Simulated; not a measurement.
# Pb2F2Cl2, a composed functional: a self-consistent calculation at fixed positions

Program: an electronic-structure code (development build), plane waves with its own PAW datasets. The cell is a slab in vacuum. It was generated, and needn't be a real material.

## Input

Lengths are in Å, energies in eV and positions fractional. Keys for the starting density, mixing and convergence are left out.

```yaml
crystal:
  lattice:
    - [11.203353, 0.0, 0.0]
    - [-0.002687, 4.112243, 0.0]
    - [0.0, 0.0, 10.976046]
  atoms:
    - { symbol: Pb, position: [0.307004, 0.255905, 0.080471] }
    - { symbol: Pb, position: [0.987055, 0.723573, 0.166051] }
    - { symbol: F, position: [0.215451, 0.739092, 0.1897] }
    - { symbol: F, position: [0.07306, 0.240373, 0.060354] }
    - { symbol: Cl, position: [0.777537, 0.236095, 0.113252] }
    - { symbol: Cl, position: [0.499755, 0.743966, 0.138737] }
kpoints:
  mp_grid: { grid: [2, 5, 1], shift: [0.0, 0.5, 0.0] }
magnetization:
  spin_polarized: false
scf:
  occupations: { method: gaussian, width: 0.1219 }
  lower_state_search: "off"
hamiltonian:
  pseudopotentials: { kind: paw }
  xc:
    exchange: { pbe: { weight: 1.0, kappa: 0.517, mu: 0.2717 } }
    correlation: pbesol
basis:
  ecutwfc: 420
```

## Result

- Free energy: -27776.0853 eV per cell, -4629.3476 eV per atom (its zero depends on the PAW datasets)
- Energy extrapolated to zero smearing: -27776.0853 eV per cell
- Valence electrons: 56
- k-points at the start of the run: 6
- Spin: not polarised

Electrons near each atom are the smooth valence density's integral over a sphere (radii in Å: Pb 1.40, F 0.96, Cl 1.28). The spheres may overlap, only waves up to 11 Å⁻¹ are summed, and the values aren't ionic charges.

| Atom | Electrons |
|---|---|
| Pb 1 | 11.67 |
| Pb 2 | 11.66 |
| F 3 | 6.62 |
| F 4 | 6.62 |
| Cl 5 | 6.06 |
| Cl 6 | 6.06 |

Long-wave Fourier components of the smooth valence density, as its integral over the cell times exp(-iG·r), in electrons:

| h k l | d, Å | Re | Im |
|---|---|---|---|
| 1 0 0 | 11.203 | 10.4 | -14.2 |
| 0 0 1 | 10.976 | 36.5 | -36.2 |
| 1 0 1 | 7.840 | -2.52 | -17.7 |
| 1 0 -1 | 7.840 | 13.4 | -2.12 |
| 2 0 0 | 5.602 | 0.85 | 2.94 |
| 0 0 2 | 5.488 | 0.28 | -39.6 |
| 2 0 1 | 4.989 | 1.08 | 0.69 |
| 2 0 -1 | 4.989 | -2.22 | 4.38 |
| 1 0 2 | 4.928 | -11.5 | -8.87 |
| 1 0 -2 | 4.928 | 5.82 | 4.21 |
| 0 1 0 | 4.112 | -1.71 | -0.12 |
| 2 0 2 | 3.920 | 0.15 | 0.02 |
| 2 0 -2 | 3.920 | -5.92 | 2.08 |
| 1 -1 0 | 3.861 | 0.41 | -1.52 |

This state isn't known to be the ground state.
